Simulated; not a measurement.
# Na2Sc2Te4, PBE: a self-consistent calculation at fixed positions

Program: an electronic-structure code (development build), plane waves with its own PAW datasets. The cell is disordered. It was generated, and needn't be a real material.

## Input

Lengths are in Å, energies in eV and positions fractional. Keys for the starting density, mixing and convergence are left out.

```yaml
crystal:
  lattice:
    - [6.310331, -0.174669, 0.41486]
    - [1.413183, 6.271846, 0.576695]
    - [0.362928, 0.052116, 6.63354]
  atoms:
    - { symbol: Na, position: [0.873128, 0.58006, 0.009833] }
    - { symbol: Na, position: [0.258078, 0.261864, 0.281648] }
    - { symbol: Sc, position: [0.689728, 0.882544, 0.411912] }
    - { symbol: Sc, position: [0.39188, 0.192665, 0.777448] }
    - { symbol: Te, position: [0.354906, 0.694874, 0.990375] }
    - { symbol: Te, position: [0.760587, 0.369156, 0.463646] }
    - { symbol: Te, position: [0.878739, 0.084438, 0.973085] }
    - { symbol: Te, position: [0.146431, 0.643338, 0.573304] }
kpoints:
  mp_grid: { grid: [3, 3, 3], shift: [0.0, 0.0, 0.5] }
magnetization:
  spin_polarized: false
scf:
  occupations: { method: fermi_dirac }
  lower_state_search: "off"
hamiltonian:
  pseudopotentials: { kind: paw }
  xc: pbe
basis:
  ecutwfc: 420
```

## Result

- Free energy: -35167.2810 eV per cell, -4395.9101 eV per atom (its zero depends on the PAW datasets)
- Energy extrapolated to zero smearing: -35167.1864 eV per cell
- Valence electrons: 104
- k-points at the start of the run: 14
- Spin: not polarised

Electrons near each atom are the smooth valence density's integral over a sphere (radii in Å: Na 1.40, Sc 1.40, Te 1.40). The spheres may overlap, only waves up to 11 Å⁻¹ are summed, and the values aren't ionic charges.

| Atom | Electrons |
|---|---|
| Na 1 | 8.26 |
| Na 2 | 8.23 |
| Sc 3 | 9.20 |
| Sc 4 | 9.21 |
| Te 5 | 14.00 |
| Te 6 | 14.04 |
| Te 7 | 14.02 |
| Te 8 | 14.00 |

Long-wave Fourier components of the smooth valence density, as its integral over the cell times exp(-iG·r), in electrons:

| h k l | d, Å | Re | Im |
|---|---|---|---|
| 0 0 1 | 6.571 | 1.81 | 2.09 |
| 0 1 0 | 6.304 | -8.51 | 0.15 |
| 1 0 0 | 6.170 | 5.53 | 2.01 |
| 1 1 0 | 4.890 | 6.86 | 8.84 |
| 0 1 1 | 4.762 | 7.77 | 5.63 |
| 1 0 1 | 4.743 | 9.05 | -5.49 |
| 0 1 -1 | 4.362 | 12.9 | 4.17 |
| 1 0 -1 | 4.287 | -7.21 | -4.16 |
| 1 1 1 | 4.234 | 2.77 | -0.76 |
| 1 -1 0 | 4.048 | -13.3 | 6.85 |
| 1 1 -1 | 3.671 | 18.2 | -13.4 |
| 1 -1 1 | 3.462 | 15.5 | 3.19 |
| 1 -1 -1 | 3.431 | 3.80 | 20.2 |
| 0 0 2 | 3.285 | 32.0 | 11.0 |

This state isn't known to be the ground state.
